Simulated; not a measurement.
# Sn2O4, B3LYP: a self-consistent calculation at fixed positions

Program: an electronic-structure code (development build), plane waves with its own PAW datasets. The cell matches entry 2101853 of the Crystallography Open Database, at 1.043 times its volume per atom.

## Input

Lengths are in Å, energies in eV and positions fractional. Keys for the starting density, mixing and convergence are left out.

```yaml
crystal:
  lattice:
    - [4.80387, 0.0, 0.0]
    - [0.0, 4.80387, 0.0]
    - [0.0, 0.0, 3.231142]
  atoms:
    - { symbol: Sn, position: [0.0, 0.0, 0.0] }
    - { symbol: Sn, position: [0.5, 0.5, 0.5] }
    - { symbol: O, position: [0.30562, 0.30562, 0.0] }
    - { symbol: O, position: [0.19438, 0.80562, 0.5] }
    - { symbol: O, position: [0.69438, 0.69438, 0.0] }
    - { symbol: O, position: [0.80562, 0.19438, 0.5] }
kpoints:
  mp_grid: { grid: [2, 2, 4], shift: [0, 0, 0] }
magnetization:
  spin_polarized: false
scf:
  occupations: { method: cold, width: 0.0569 }
hamiltonian:
  pseudopotentials: { kind: paw }
  xc: b3lyp
total_charge: 1
basis:
  ecutwfc: 420
```

## Result

The hybrid ran on the mesh above. Its free energy and density were then corrected to a 4×4×6 mesh, by adding the change that a BLYP run showed between the two meshes.

- Free energy: -14362.2734 eV per cell, -2393.7122 eV per atom (its zero depends on the PAW datasets)
- Valence electrons: 51
- k-points at the start of the run: 9
- Spin: not polarised

Electrons near each atom are the smooth valence density's integral over a sphere (radii in Å: Sn 1.40, O 0.95). The spheres may overlap, only waves up to 11 Å⁻¹ are summed, and the values aren't ionic charges.

| Atom | Electrons |
|---|---|
| Sn 1 | 12.43 |
| Sn 2 | 12.43 |
| O 3 | 5.67 |
| O 4 | 5.67 |
| O 5 | 5.67 |
| O 6 | 5.67 |

Long-wave Fourier components of the smooth valence density, as its integral over the cell times exp(-iG·r), in electrons:

| h k l | d, Å | Re | Im |
|---|---|---|---|
| 1 1 0 | 3.397 | 19.8 | 0.00 |
| 1 -1 0 | 3.397 | 19.8 | 0.00 |
| 0 1 1 | 2.681 | 8.94 | 0.00 |
| 0 1 -1 | 2.681 | 8.94 | 0.00 |
| 1 0 1 | 2.681 | 8.94 | 0.00 |
| 1 0 -1 | 2.681 | 8.94 | 0.00 |
| 0 2 0 | 2.402 | 1.80 | 0.00 |
| 2 0 0 | 2.402 | 1.80 | 0.00 |
| 1 1 1 | 2.341 | -13.0 | 0.00 |
| 1 1 -1 | 2.341 | -13.0 | 0.00 |
| 1 -1 1 | 2.341 | 13.0 | 0.00 |
| 1 -1 -1 | 2.341 | 13.0 | 0.00 |
| 1 2 0 | 2.148 | 8.04 | 0.00 |
| 1 -2 0 | 2.148 | -8.04 | 0.00 |

This state isn't known to be the ground state.
